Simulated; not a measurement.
# Cd16S15C, r2SCAN: a self-consistent calculation at fixed positions

Program: an electronic-structure code (development build), plane waves with its own PAW datasets. The cell is a crystal's, with a point defect. It was generated, and needn't be a real material.

## Input

Lengths are in Å, energies in eV and positions fractional. Keys for the starting density, mixing and convergence are left out.

```yaml
crystal:
  lattice:
    - [-5.84843961, 5.84843961, 5.84843961]
    - [5.84843961, -5.84843961, 5.84843961]
    - [5.84843961, 5.84843961, -5.84843961]
  atoms:
    - { symbol: Cd, position: [0.0, 0.0, 0.005500694] }
    - { symbol: Cd, position: [0.0, 0.255500694, 0.75] }
    - { symbol: Cd, position: [0.0, 0.5, 0.5] }
    - { symbol: Cd, position: [0.0, 0.75, 0.25] }
    - { symbol: Cd, position: [0.255500694, 0.0, 0.75] }
    - { symbol: Cd, position: [0.25, 0.25, 0.5] }
    - { symbol: Cd, position: [0.25, 0.5, 0.25] }
    - { symbol: Cd, position: [0.25, 0.75, 0.0] }
    - { symbol: Cd, position: [0.5, 0.0, 0.5] }
    - { symbol: Cd, position: [0.5, 0.25, 0.25] }
    - { symbol: Cd, position: [0.5, 0.5, 0.0] }
    - { symbol: Cd, position: [0.5, 0.75, 0.75] }
    - { symbol: Cd, position: [0.75, 0.0, 0.25] }
    - { symbol: Cd, position: [0.75, 0.25, 0.0] }
    - { symbol: Cd, position: [0.75, 0.5, 0.75] }
    - { symbol: Cd, position: [0.744499306, 0.744499306, 0.494499306] }
    - { symbol: S, position: [0.25, 0.25, 0.25] }
    - { symbol: S, position: [0.25, 0.5, 0.0] }
    - { symbol: S, position: [0.25, 0.75, 0.75] }
    - { symbol: S, position: [0.25, 0.0, 0.5] }
    - { symbol: S, position: [0.5, 0.25, 0.0] }
    - { symbol: S, position: [0.5, 0.5, 0.75] }
    - { symbol: S, position: [0.5, 0.75, 0.5] }
    - { symbol: S, position: [0.5, 0.0, 0.25] }
    - { symbol: S, position: [0.75, 0.25, 0.75] }
    - { symbol: S, position: [0.75, 0.5, 0.5] }
    - { symbol: S, position: [0.75, 0.75, 0.25] }
    - { symbol: S, position: [0.75, 0.0, 0.0] }
    - { symbol: S, position: [0.0, 0.25, 0.5] }
    - { symbol: S, position: [0.0, 0.5, 0.25] }
    - { symbol: S, position: [0.0, 0.75, 0.0] }
    - { symbol: C, position: [0.0, 0.0, 0.75], spin: 2.0 }
kpoints:
  mp_grid: { grid: [2, 2, 2], shift: [0.0, 0.0, 0.0] }
magnetization:
  spin_polarized: true
scf:
  occupations: { method: gaussian, width: 0.0274 }
hamiltonian:
  pseudopotentials: { kind: paw }
  xc: r2scan
basis:
  ecutwfc: 500
```

## Result

- Free energy: -146148.1440 eV per cell, -4567.1295 eV per atom (its zero depends on the PAW datasets)
- Energy extrapolated to zero smearing: -146148.1440 eV per cell
- Valence electrons: 414
- k-points at the start of the run: 8 (the crystal's symmetry wasn't imposed)
- Spin: collinear

Electrons near each atom are the smooth valence density's integral over a sphere (radii in Å: Cd 1.40, S 1.32, C 1.06). The spheres may overlap, only waves up to 11 Å⁻¹ are summed, and the values aren't ionic charges. The spin moments are the program's own, from other spheres that don't overlap.

| Atom | Electrons | Spin moment, μB |
|---|---|---|
| Cd 1 | 18.71 | 0.02 |
| Cd 2 | 18.71 | 0.02 |
| Cd 3 | 18.75 | 0.00 |
| Cd 4 | 18.75 | 0.00 |
| Cd 5 | 18.71 | 0.02 |
| Cd 6 | 18.75 | 0.00 |
| Cd 7 | 18.75 | 0.00 |
| Cd 8 | 18.75 | 0.00 |
| Cd 9 | 18.75 | 0.00 |
| Cd 10 | 18.75 | 0.00 |
| Cd 11 | 18.75 | 0.00 |
| Cd 12 | 18.75 | 0.00 |
| Cd 13 | 18.75 | 0.00 |
| Cd 14 | 18.75 | 0.00 |
| Cd 15 | 18.75 | 0.00 |
| Cd 16 | 18.71 | 0.02 |
| S 17 | 5.40 | 0.02 |
| S 18 | 5.40 | 0.01 |
| S 19 | 5.40 | 0.02 |
| S 20 | 5.40 | 0.01 |
| S 21 | 5.40 | 0.01 |
| S 22 | 5.40 | 0.01 |
| S 23 | 5.40 | 0.01 |
| S 24 | 5.40 | 0.00 |
| S 25 | 5.40 | 0.02 |
| S 26 | 5.40 | 0.01 |
| S 27 | 5.40 | 0.02 |
| S 28 | 5.40 | 0.01 |
| S 29 | 5.40 | 0.01 |
| S 30 | 5.40 | 0.00 |
| S 31 | 5.40 | 0.01 |
| C 32 | 3.20 | 1.18 |

Long-wave Fourier components of the smooth valence density, as its integral over the cell times exp(-iG·r), in electrons:

| h k l | d, Å | Re | Im |
|---|---|---|---|
| 0 0 1 | 8.271 | 0.00 | -2.90 |
| 0 1 0 | 8.271 | -2.91 | 0.00 |
| 0 1 -1 | 8.271 | 0.00 | 2.91 |
| 1 0 0 | 8.271 | -2.91 | 0.00 |
| 1 0 -1 | 8.271 | 0.00 | 2.91 |
| 1 -1 0 | 8.271 | -2.90 | 0.00 |
| 1 1 -1 | 5.848 | 0.00 | 3.87 |
| 1 -1 1 | 5.848 | 0.00 | -3.69 |
| 1 -1 -1 | 5.848 | 0.00 | 3.69 |
| 0 1 1 | 4.775 | 1.13 | -2.18 |
| 0 1 -2 | 4.775 | 2.18 | 1.13 |
| 0 2 -1 | 4.775 | 1.13 | 2.28 |
| 1 0 1 | 4.775 | 1.13 | -2.18 |
| 1 0 -2 | 4.775 | 2.18 | 1.13 |

This state isn't known to be the ground state.
